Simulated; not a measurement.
# Ni2Br2, r2SCAN: a self-consistent calculation at fixed positions

Program: an electronic-structure code (development build), plane waves with its own PAW datasets. The cell is a known structure type with other elements put in, at an estimated volume. It was generated, and needn't be a real material.

## Input

Lengths are in Å, energies in eV and positions fractional. Keys for the starting density, mixing and convergence are left out.

```yaml
crystal:
  lattice:
    - [4.056392, 0.0, 0.0]
    - [-2.028196, 3.512939, 0.0]
    - [0.0, 0.0, 6.660367]
  atoms:
    - { symbol: Ni, position: [0.33333, 0.66667, 0.0] }
    - { symbol: Ni, position: [0.66666, 0.33333, 0.5] }
    - { symbol: Br, position: [0.33333, 0.66667, 0.385] }
    - { symbol: Br, position: [0.66666, 0.33333, 0.885] }
kpoints:
  mp_grid: { grid: [5, 5, 3], shift: [0.0, 0.0, 0.5] }
magnetization:
  spin_polarized: false
scf:
  occupations: { method: fermi_dirac }
  lower_state_search: "off"
hamiltonian:
  pseudopotentials: { kind: paw }
  xc: r2scan
basis:
  ecutwfc: 500
```

## Result

- Free energy: -17275.6729 eV per cell, -4318.9182 eV per atom (its zero depends on the PAW datasets)
- Energy extrapolated to zero smearing: -17275.5429 eV per cell
- Valence electrons: 50
- k-points at the start of the run: 10
- Spin: not polarised

Electrons near each atom are the smooth valence density's integral over a sphere (radii in Å: Ni 1.38, Br 1.40). The spheres may overlap, only waves up to 11 Å⁻¹ are summed, and the values aren't ionic charges.

| Atom | Electrons |
|---|---|
| Ni 1 | 17.31 |
| Ni 2 | 17.31 |
| Br 3 | 6.16 |
| Br 4 | 6.16 |

Long-wave Fourier components of the smooth valence density, as its integral over the cell times exp(-iG·r), in electrons:

| h k l | d, Å | Re | Im |
|---|---|---|---|
| 0 1 0 | 3.513 | -18.2 | 0.00 |
| 1 0 0 | 3.513 | -18.2 | 0.00 |
| 1 -1 0 | 3.513 | -18.2 | 0.00 |
| 0 0 2 | 3.330 | 29.3 | 6.65 |
| 0 1 1 | 3.107 | 3.42 | 20.1 |
| 0 1 -1 | 3.107 | -3.42 | 20.1 |
| 1 0 1 | 3.107 | -3.42 | -20.1 |
| 1 0 -1 | 3.107 | 3.42 | -20.1 |
| 1 -1 1 | 3.107 | 3.42 | 20.1 |
| 1 -1 -1 | 3.107 | -3.42 | 20.1 |
| 0 1 2 | 2.417 | -12.3 | -1.66 |
| 0 1 -2 | 2.417 | -12.3 | 1.66 |
| 1 0 2 | 2.417 | -12.3 | -1.66 |
| 1 0 -2 | 2.417 | -12.3 | 1.66 |

This state isn't known to be the ground state.
